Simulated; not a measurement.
# As2Mn2Rb2, a composed functional: a self-consistent calculation at fixed positions

Program: an electronic-structure code (development build), plane waves with its own PAW datasets. The cell is strained, with displaced atoms. It was generated, and needn't be a real material.

## Input

Lengths are in Å, energies in eV and positions fractional. Keys for the starting density, mixing and convergence are left out.

```yaml
crystal:
  lattice:
    - [4.438416, -0.02856, 0.012763]
    - [-0.02856, 4.327756, -0.019599]
    - [0.02339, -0.035919, 8.074119]
  atoms:
    - { symbol: As, position: [0.983504, 0.476251, 0.189185] }
    - { symbol: As, position: [0.492055, 0.974532, 0.852914] }
    - { symbol: Mn, position: [0.0105, 0.043625, 0.002993] }
    - { symbol: Mn, position: [0.494209, 0.443288, 0.994938] }
    - { symbol: Rb, position: [0.99962, 0.491841, 0.65433] }
    - { symbol: Rb, position: [0.520966, 0.014423, 0.357324] }
kpoints:
  mp_grid: { grid: [4, 4, 3], shift: [0.0, 0.5, 0.0] }
magnetization:
  spin_polarized: false
scf:
  occupations: { method: fermi_dirac }
  lower_state_search: "off"
hamiltonian:
  pseudopotentials: { kind: paw }
  xc: { exchange: { slater: 0.63, rpw86: 0.37 }, correlation: pbe }
basis:
  ecutwfc: 420
```

## Result

- Free energy: -23681.3057 eV per cell, -3946.8843 eV per atom (its zero depends on the PAW datasets)
- Energy extrapolated to zero smearing: -23681.1475 eV per cell
- Valence electrons: 78
- k-points at the start of the run: 24
- Spin: not polarised

Electrons near each atom are the smooth valence density's integral over a sphere (radii in Å: As 1.40, Mn 1.40, Rb 1.40). The spheres may overlap, only waves up to 11 Å⁻¹ are summed, and the values aren't ionic charges.

| Atom | Electrons |
|---|---|
| As 1 | 14.02 |
| As 2 | 14.20 |
| Mn 3 | 14.35 |
| Mn 4 | 14.36 |
| Rb 5 | 7.47 |
| Rb 6 | 7.48 |

Long-wave Fourier components of the smooth valence density, as its integral over the cell times exp(-iG·r), in electrons:

| h k l | d, Å | Re | Im |
|---|---|---|---|
| 0 0 1 | 8.074 | 32.9 | -1.33 |
| 1 0 0 | 4.438 | -0.01 | 0.18 |
| 0 1 0 | 4.327 | 0.27 | -8.45 |
| 0 0 2 | 4.037 | 8.75 | 3.80 |
| 1 0 1 | 3.899 | -0.29 | -13.6 |
| 1 0 -1 | 3.880 | -4.55 | 10.4 |
| 0 1 -1 | 3.828 | 5.76 | -17.0 |
| 0 1 1 | 3.800 | -0.52 | 4.11 |
| 1 -1 0 | 3.119 | -8.87 | 0.85 |
| 1 1 0 | 3.078 | -8.80 | -3.50 |
| 1 0 2 | 2.995 | -4.35 | -27.2 |
| 1 0 -2 | 2.978 | -5.69 | 23.4 |
| 0 1 -2 | 2.965 | 7.49 | -28.6 |
| 0 1 2 | 2.939 | 2.97 | 17.1 |

This state isn't known to be the ground state.
